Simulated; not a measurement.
# VRh2Sn, a composed functional: a self-consistent calculation at fixed positions

Program: an electronic-structure code (development build), plane waves with its own PAW datasets. The cell matches entry 1522973 of the Crystallography Open Database, at 1.010 times its volume per atom.

## Input

Lengths are in Å, energies in eV and positions fractional. Keys for the starting density, mixing and convergence are left out.

```yaml
crystal:
  lattice:
    - [0.0, 3.105876, 3.105876]
    - [3.105876, 0.0, 3.105876]
    - [3.105876, 3.105876, 0.0]
  atoms:
    - { symbol: V, position: [0.5, 0.5, 0.5] }
    - { symbol: Rh, position: [0.25, 0.25, 0.25] }
    - { symbol: Rh, position: [0.75, 0.75, 0.75] }
    - { symbol: Sn, position: [0.0, 0.0, 0.0] }
kpoints:
  mp_grid: { grid: [5, 5, 5], shift: [0.0, 0.0, 0.0] }
magnetization:
  spin_polarized: false
scf:
  occupations: { method: methfessel_paxton, width: 0.0587 }
  lower_state_search: "off"
hamiltonian:
  pseudopotentials: { kind: paw }
  xc: { exchange: r2scan, correlation: pbesol }
basis:
  ecutwfc: 500
```

## Result

- Free energy: -21815.8698 eV per cell, -5453.9674 eV per atom (its zero depends on the PAW datasets)
- Energy extrapolated to zero smearing: -21815.8687 eV per cell
- Valence electrons: 61
- k-points at the start of the run: 10
- Spin: not polarised

Electrons near each atom are the smooth valence density's integral over a sphere (radii in Å: V 1.40, Rh 1.40, Sn 1.40). The spheres may overlap, only waves up to 11 Å⁻¹ are summed, and the values aren't ionic charges.

| Atom | Electrons |
|---|---|
| V 1 | 12.17 |
| Rh 2 | 16.53 |
| Rh 3 | 16.53 |
| Sn 4 | 12.58 |

Long-wave Fourier components of the smooth valence density, as the integral over the cell of the density times exp(-iG·r), in electrons:

| h k l | d, Å | Re | Im |
|---|---|---|---|
| 0 0 1 | 3.586 | 0.02 | 0.00 |
| 0 1 0 | 3.586 | 0.02 | 0.00 |
| 1 0 0 | 3.586 | 0.02 | 0.00 |
| 1 1 1 | 3.586 | 0.02 | 0.00 |
| 0 1 1 | 3.106 | -5.29 | 0.00 |
| 1 0 1 | 3.106 | -5.29 | 0.00 |
| 1 1 0 | 3.106 | -5.29 | 0.00 |
| 1 2 1 | 2.196 | 27.5 | 0.00 |
| 2 1 1 | 2.196 | 27.5 | 0.00 |
| 0 1 -1 | 2.196 | 27.5 | 0.00 |
| 1 0 -1 | 2.196 | 27.5 | 0.00 |
| 1 1 2 | 2.196 | 27.5 | 0.00 |
| 1 -1 0 | 2.196 | 27.5 | 0.00 |
| 0 1 2 | 1.873 | -0.44 | 0.00 |

This state isn't known to be the ground state.
